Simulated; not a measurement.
# HoS2Rb, a composed functional: a self-consistent calculation at fixed positions

Program: an electronic-structure code (development build), plane waves with its own PAW datasets. The cell is strained, with displaced atoms. It was generated, and needn't be a real material.

## Input

Lengths are in Å, energies in eV and positions fractional. Keys for the starting density, mixing and convergence are left out.

```yaml
crystal:
  lattice:
    - [2.035385, 3.465355, 0.032931]
    - [-2.04052, 3.46832, 0.023207]
    - [0.020055, -2.25009, 7.590513]
  atoms:
    - { symbol: Ho, position: [0.509235, 0.502643, 0.503485] }
    - { symbol: S, position: [0.214101, 0.251302, 0.687699] }
    - { symbol: S, position: [0.754431, 0.771151, 0.31225] }
    - { symbol: Rb, position: [0.976534, 0.99958, 0.002037] }
kpoints:
  mp_grid: { grid: [5, 5, 3], shift: [0.5, 0.0, 0.0] }
magnetization:
  spin_polarized: false
scf:
  occupations: { method: fermi_dirac }
  lower_state_search: standard
hamiltonian:
  pseudopotentials: { kind: paw }
  xc: { exchange: r2scan, correlation: pbe }
basis:
  ecutwfc: 500
```

## Result

- Free energy: -16423.7488 eV per cell, -4105.9372 eV per atom (its zero depends on the PAW datasets)
- Energy extrapolated to zero smearing: -16423.5762 eV per cell
- Valence electrons: 42
- k-points at the start of the run: 38
- Spin: not polarised

Electrons near each atom are the smooth valence density's integral over a sphere (radii in Å: Ho 1.40, S 1.32, Rb 1.40). The spheres may overlap, only waves up to 11 Å⁻¹ are summed, and the values aren't ionic charges.

| Atom | Electrons |
|---|---|
| Ho 1 | 18.81 |
| S 2 | 5.44 |
| S 3 | 5.43 |
| Rb 4 | 7.50 |

Long-wave Fourier components of the smooth valence density, as its integral over the cell times exp(-iG·r), in electrons:

| h k l | d, Å | Re | Im |
|---|---|---|---|
| 0 0 1 | 7.608 | -15.6 | 0.31 |
| 0 0 2 | 3.804 | 15.4 | -0.81 |
| 0 1 0 | 3.477 | -9.33 | 0.22 |
| 1 0 0 | 3.477 | -8.91 | 1.67 |
| 1 1 -1 | 3.419 | -8.37 | 1.60 |
| 0 1 -1 | 3.356 | 13.1 | 0.59 |
| 1 0 -1 | 3.345 | 12.9 | -0.39 |
| 1 1 0 | 3.332 | 12.8 | -0.55 |
| 1 0 1 | 3.007 | 22.3 | -0.03 |
| 0 1 1 | 2.999 | 22.5 | -0.90 |
| 1 1 -2 | 2.942 | 21.6 | 0.43 |
| 1 1 1 | 2.783 | -6.45 | 1.83 |
| 0 1 -2 | 2.780 | -5.94 | -0.47 |
| 1 0 -2 | 2.767 | -6.25 | 1.12 |

This state isn't known to be the ground state.
